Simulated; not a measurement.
# O6PtNa2H6, r2SCAN: a self-consistent calculation at fixed positions

Program: an electronic-structure code (development build), plane waves with its own PAW datasets. The cell matches entry 1524013 of the Crystallography Open Database, at 1.013 times its volume per atom.

## Input

Lengths are in Å, energies in eV and positions fractional. Keys for the starting density, mixing and convergence are left out.

```yaml
crystal:
  lattice:
    - [2.928408, 5.072146, 0.0]
    - [-2.928408, 5.072146, 0.0]
    - [0.0, 0.0, 4.776051]
  atoms:
    - { symbol: O, position: [0.296, 0.727, 0.256] }
    - { symbol: O, position: [0.977, 0.296, 0.256] }
    - { symbol: O, position: [0.727, 0.977, 0.256] }
    - { symbol: O, position: [0.704, 0.273, 0.744] }
    - { symbol: O, position: [0.023, 0.704, 0.744] }
    - { symbol: O, position: [0.273, 0.023, 0.744] }
    - { symbol: Pt, position: [0.0, 0.0, 0.0] }
    - { symbol: Na, position: [0.3333, 0.3334, 0.0] }
    - { symbol: Na, position: [0.6667, 0.6666, 0.0] }
    - { symbol: H, position: [0.346, 0.803, 0.404] }
    - { symbol: H, position: [0.851, 0.346, 0.404] }
    - { symbol: H, position: [0.803, 0.851, 0.404] }
    - { symbol: H, position: [0.654, 0.197, 0.596] }
    - { symbol: H, position: [0.149, 0.654, 0.596] }
    - { symbol: H, position: [0.197, 0.149, 0.596] }
kpoints:
  mp_grid: { grid: [4, 4, 4], shift: [0.0, 0.0, 0.5] }
magnetization:
  spin_polarized: false
scf:
  occupations: { method: fermi_dirac }
  lower_state_search: "off"
hamiltonian:
  pseudopotentials: { kind: paw }
  xc: r2scan
basis:
  ecutwfc: 500
```

## Result

- Free energy: -19022.8097 eV per cell, -1268.1873 eV per atom (its zero depends on the PAW datasets)
- Energy extrapolated to zero smearing: -19022.8097 eV per cell
- Valence electrons: 78
- k-points at the start of the run: 32
- Spin: not polarised

Electrons near each atom are the smooth valence density's integral over a sphere (radii in Å: O 0.95, Pt 1.40, Na 1.40, H 0.66). The spheres may overlap, only waves up to 11 Å⁻¹ are summed, and the values aren't ionic charges.

| Atom | Electrons |
|---|---|
| O 1 | 5.86 |
| O 2 | 5.86 |
| O 3 | 5.86 |
| O 4 | 5.86 |
| O 5 | 5.86 |
| O 6 | 5.86 |
| Pt 7 | 17.11 |
| Na 8 | 8.37 |
| Na 9 | 8.37 |
| H 10 | 1.09 |
| H 11 | 1.09 |
| H 12 | 1.09 |
| H 13 | 1.09 |
| H 14 | 1.09 |
| H 15 | 1.09 |

Long-wave Fourier components of the smooth valence density, as its integral over the cell times exp(-iG·r), in electrons:

| h k l | d, Å | Re | Im |
|---|---|---|---|
| 0 1 0 | 5.072 | 13.5 | 0.00 |
| 1 0 0 | 5.072 | 13.5 | 0.00 |
| 1 1 0 | 5.072 | 13.5 | 0.00 |
| 0 0 1 | 4.776 | 25.0 | 0.00 |
| 0 1 1 | 3.477 | 6.61 | 0.00 |
| 0 1 -1 | 3.477 | 1.92 | 0.00 |
| 1 0 1 | 3.477 | 6.61 | 0.00 |
| 1 0 -1 | 3.477 | 1.93 | 0.00 |
| 1 1 1 | 3.477 | 1.93 | 0.00 |
| 1 1 -1 | 3.477 | 6.61 | 0.00 |
| 1 -1 0 | 2.928 | 10.7 | 0.00 |
| 1 2 0 | 2.928 | 10.7 | 0.00 |
| 2 1 0 | 2.928 | 10.7 | 0.00 |
| 0 2 0 | 2.536 | -5.05 | 0.00 |

This state isn't known to be the ground state.
